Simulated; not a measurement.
# I6C2H2S, r2SCAN: a self-consistent calculation at fixed positions

Program: an electronic-structure code (development build), plane waves with its own PAW datasets. The cell is a crystal's, with a point defect. It was generated, and needn't be a real material.

## Input

Lengths are in Å, energies in eV and positions fractional. Keys for the starting density, mixing and convergence are left out.

```yaml
crystal:
  lattice:
    - [3.396057, 6.036668, 0.025092]
    - [-3.419532, 6.050221, 0.07997]
    - [-0.060503, 0.066874, 7.732985]
  atoms:
    - { symbol: I, position: [0.379989, 0.676898, 0.004312] }
    - { symbol: I, position: [0.306046, 0.04035, 0.502518] }
    - { symbol: I, position: [0.964904, 0.350386, 0.005304] }
    - { symbol: I, position: [0.643176, 0.318875, 0.502387] }
    - { symbol: I, position: [0.685908, 0.95425, 0.999603] }
    - { symbol: I, position: [0.034633, 0.641787, 0.496316] }
    - { symbol: C, position: [0.67437, 0.659046, 0.103087] }
    - { symbol: C, position: [0.326036, 0.34896, 0.590565] }
    - { symbol: H, position: [0.655774, 0.669682, 0.232725] }
    - { symbol: H, position: [0.336674, 0.34121, 0.740133] }
    - { symbol: S, position: [0.356858, 0.329832, 0.264886] }
kpoints:
  mp_grid: { grid: [3, 3, 3], shift: [0.5, 0.5, 0.0] }
magnetization:
  spin_polarized: false
scf:
  occupations: { method: fermi_dirac, width: 0.0704 }
  lower_state_search: "off"
hamiltonian:
  pseudopotentials: { kind: paw }
  xc: r2scan
total_charge: -1
basis:
  ecutwfc: 500
```

## Result

- Free energy: -46595.2174 eV per cell, -4235.9289 eV per atom (its zero depends on the PAW datasets)
- Energy extrapolated to zero smearing: -46595.1359 eV per cell
- Valence electrons: 119
- k-points at the start of the run: 14
- Spin: not polarised

Electrons near each atom are the smooth valence density's integral over a sphere (radii in Å: I 1.40, C 1.06, H 0.66, S 1.32). The spheres may overlap, only waves up to 11 Å⁻¹ are summed, and the values aren't ionic charges.

| Atom | Electrons |
|---|---|
| I 1 | 15.16 |
| I 2 | 15.07 |
| I 3 | 15.11 |
| I 4 | 15.11 |
| I 5 | 15.10 |
| I 6 | 15.17 |
| C 7 | 3.98 |
| C 8 | 3.85 |
| H 9 | 0.98 |
| H 10 | 0.81 |
| S 11 | 5.26 |

Long-wave Fourier components of the smooth valence density, as its integral over the cell times exp(-iG·r), in electrons:

| h k l | d, Å | Re | Im |
|---|---|---|---|
| 0 0 1 | 7.731 | -0.61 | -6.31 |
| 1 1 0 | 6.043 | -8.08 | 1.97 |
| 0 1 0 | 5.946 | -9.24 | -4.33 |
| 1 0 0 | 5.927 | -9.07 | -2.72 |
| 1 1 1 | 4.801 | -1.24 | -13.9 |
| 0 1 1 | 4.765 | 1.24 | 17.7 |
| 1 1 -1 | 4.722 | -0.03 | -17.6 |
| 1 0 -1 | 4.716 | -2.58 | 14.0 |
| 1 0 1 | 4.692 | -1.01 | 18.1 |
| 0 1 -1 | 4.663 | -0.39 | 11.9 |
| 0 0 2 | 3.866 | 69.0 | -6.61 |
| 1 2 0 | 3.474 | -22.0 | -2.15 |
| 2 1 0 | 3.462 | -26.2 | 0.69 |
| 1 -1 0 | 3.408 | -18.2 | 0.70 |

This state isn't known to be the ground state.
